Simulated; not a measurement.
# La2O6Mn2, r2SCAN: a self-consistent calculation at fixed positions

Program: an electronic-structure code (development build), plane waves with its own PAW datasets. The cell is a slab in vacuum. It was generated, and needn't be a real material.

## Input

Lengths are in Å, energies in eV and positions fractional. Keys for the starting density, mixing and convergence are left out.

```yaml
crystal:
  lattice:
    - [5.45564, 0.0, 0.0]
    - [2.811543, -4.800653, 0.0]
    - [0.0, 0.0, 20.92445147]
  atoms:
    - { symbol: La, position: [0.494643, 0.430072, 0.53216341] }
    - { symbol: La, position: [0.805863, 0.75806, 0.41782425] }
    - { symbol: O, position: [0.769537, 0.32175, 0.43509662] }
    - { symbol: O, position: [0.273546, 0.839444, 0.40622331] }
    - { symbol: O, position: [0.02629, 0.908151, 0.53923141] }
    - { symbol: O, position: [0.540216, 0.900445, 0.53234096] }
    - { symbol: O, position: [0.016921, 0.374615, 0.54282994] }
    - { symbol: O, position: [0.292098, 0.32177, 0.42229495] }
    - { symbol: Mn, position: [0.146684, 0.105943, 0.47720722] }
    - { symbol: Mn, position: [0.824176, 0.731595, 0.59377669] }
kpoints:
  mp_grid: { grid: [4, 4, 1], shift: [0.0, 0.5, 0.0] }
magnetization:
  spin_polarized: false
scf:
  occupations: { method: gaussian, width: 0.074 }
  lower_state_search: "off"
hamiltonian:
  pseudopotentials: { kind: paw }
  xc: r2scan
efield:
  axis: 3
  dipole_correction: true
basis:
  ecutwfc: 500
```

## Result

- Free energy: -23748.8374 eV per cell, -2374.8837 eV per atom (its zero depends on the PAW datasets)
- Energy extrapolated to zero smearing: -23748.8109 eV per cell
- Valence electrons: 88
- k-points at the start of the run: 8
- Spin: not polarised

Electrons near each atom are the smooth valence density's integral over a sphere (radii in Å: La 1.40, O 0.95, Mn 1.40). The spheres may overlap, only waves up to 11 Å⁻¹ are summed, and the values aren't ionic charges.

| Atom | Electrons |
|---|---|
| La 1 | 8.07 |
| La 2 | 7.98 |
| O 3 | 5.59 |
| O 4 | 5.51 |
| O 5 | 5.60 |
| O 6 | 5.65 |
| O 7 | 5.64 |
| O 8 | 5.53 |
| Mn 9 | 15.07 |
| Mn 10 | 14.51 |

Long-wave Fourier components of the smooth valence density, as its integral over the cell times exp(-iG·r), in electrons:

| h k l | d, Å | Re | Im |
|---|---|---|---|
| 0 0 1 | 20.924 | -80.0 | -1.29 |
| 0 0 2 | 10.462 | 58.9 | 1.99 |
| 0 0 3 | 6.975 | -31.7 | -1.64 |
| 0 0 4 | 5.231 | 6.51 | 0.15 |
| 0 1 0 | 4.801 | 5.88 | 5.66 |
| 1 1 0 | 4.779 | -11.8 | -8.78 |
| 1 0 0 | 4.708 | 12.7 | 1.79 |
| 0 1 1 | 4.679 | -12.3 | -5.01 |
| 0 1 -1 | 4.679 | 0.35 | -0.93 |
| 1 1 1 | 4.659 | 5.46 | 3.65 |
| 1 1 -1 | 4.659 | 13.7 | 14.7 |
| 1 0 1 | 4.593 | -19.4 | 1.93 |
| 1 0 -1 | 4.593 | -3.64 | -2.55 |
| 0 1 2 | 4.363 | 17.4 | -0.35 |

This state isn't known to be the ground state.
